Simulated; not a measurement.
# As4Nb5Pd4, a composed functional: a self-consistent calculation at fixed positions

Program: an electronic-structure code (development build), plane waves with its own PAW datasets. The cell matches entry 1536211 of the Crystallography Open Database, at 0.987 times its volume per atom.

## Input

Lengths are in Å, energies in eV and positions fractional. Keys for the starting density, mixing and convergence are left out.

```yaml
crystal:
  lattice:
    - [0.0, 0.0, 3.770241]
    - [5.200011, -5.200011, 1.88512]
    - [5.200011, 5.200011, -1.88512]
  atoms:
    - { symbol: As, position: [0.24482, 0.82177, 0.31141] }
    - { symbol: As, position: [0.06659, 0.68859, 0.82177] }
    - { symbol: As, position: [0.75518, 0.17823, 0.68859] }
    - { symbol: As, position: [0.93341, 0.31141, 0.17823] }
    - { symbol: Nb, position: [0.38055, 0.92917, 0.69027] }
    - { symbol: Nb, position: [0.30972, 0.30973, 0.92917] }
    - { symbol: Nb, position: [0.61945, 0.07083, 0.30973] }
    - { symbol: Nb, position: [0.69028, 0.69027, 0.07083] }
    - { symbol: Pd, position: [0.11028, 0.29519, 0.51575] }
    - { symbol: Pd, position: [0.40547, 0.48425, 0.29519] }
    - { symbol: Pd, position: [0.88972, 0.70481, 0.48425] }
    - { symbol: Pd, position: [0.59453, 0.51575, 0.70481] }
    - { symbol: Nb, position: [0.0, 0.0, 0.0] }
kpoints:
  mp_grid: { grid: [5, 3, 3], shift: [0.5, 0.0, 0.0] }
magnetization:
  spin_polarized: false
scf:
  occupations: { method: fermi_dirac }
  lower_state_search: "off"
hamiltonian:
  pseudopotentials: { kind: paw }
  xc: { exchange: { pbe: 0.24, rpbe: 0.76 }, correlation: lyp }
basis:
  ecutwfc: 420
```

## Result

- Free energy: -70126.0133 eV per cell, -5394.3087 eV per atom (its zero depends on the PAW datasets)
- Energy extrapolated to zero smearing: -70125.9067 eV per cell
- Valence electrons: 197
- k-points at the start of the run: 23
- Spin: not polarised

Electrons near each atom are the smooth valence density's integral over a sphere (radii in Å: As 1.40, Nb 1.40, Pd 1.40). The spheres may overlap, only waves up to 11 Å⁻¹ are summed, and the values aren't ionic charges.

| Atom | Electrons |
|---|---|
| As 1 | 14.74 |
| As 2 | 14.74 |
| As 3 | 14.74 |
| As 4 | 14.74 |
| Nb 5 | 11.38 |
| Nb 6 | 11.38 |
| Nb 7 | 11.38 |
| Nb 8 | 11.38 |
| Pd 9 | 17.65 |
| Pd 10 | 17.65 |
| Pd 11 | 17.65 |
| Pd 12 | 17.65 |
| Nb 13 | 11.57 |

Long-wave Fourier components of the smooth valence density, as its integral over the cell times exp(-iG·r), in electrons:

| h k l | d, Å | Re | Im |
|---|---|---|---|
| 0 1 0 | 7.354 | -16.9 | 0.00 |
| 0 0 1 | 7.354 | -16.9 | 0.00 |
| 0 1 1 | 5.200 | 5.56 | 0.00 |
| 0 1 -1 | 5.200 | 5.56 | 0.00 |
| 0 2 0 | 3.677 | -19.8 | 0.00 |
| 0 0 2 | 3.677 | -19.8 | 0.00 |
| 1 0 0 | 3.545 | 9.86 | 0.00 |
| 1 1 0 | 3.545 | 9.86 | 0.00 |
| 1 1 -1 | 3.545 | 9.86 | 0.00 |
| 1 0 -1 | 3.545 | 9.86 | 0.00 |
| 0 2 1 | 3.289 | 23.7 | 0.00 |
| 0 1 2 | 3.289 | -10.5 | 0.00 |
| 0 2 -1 | 3.289 | -10.5 | 0.00 |
| 0 1 -2 | 3.289 | 23.7 | 0.00 |

This state isn't known to be the ground state.
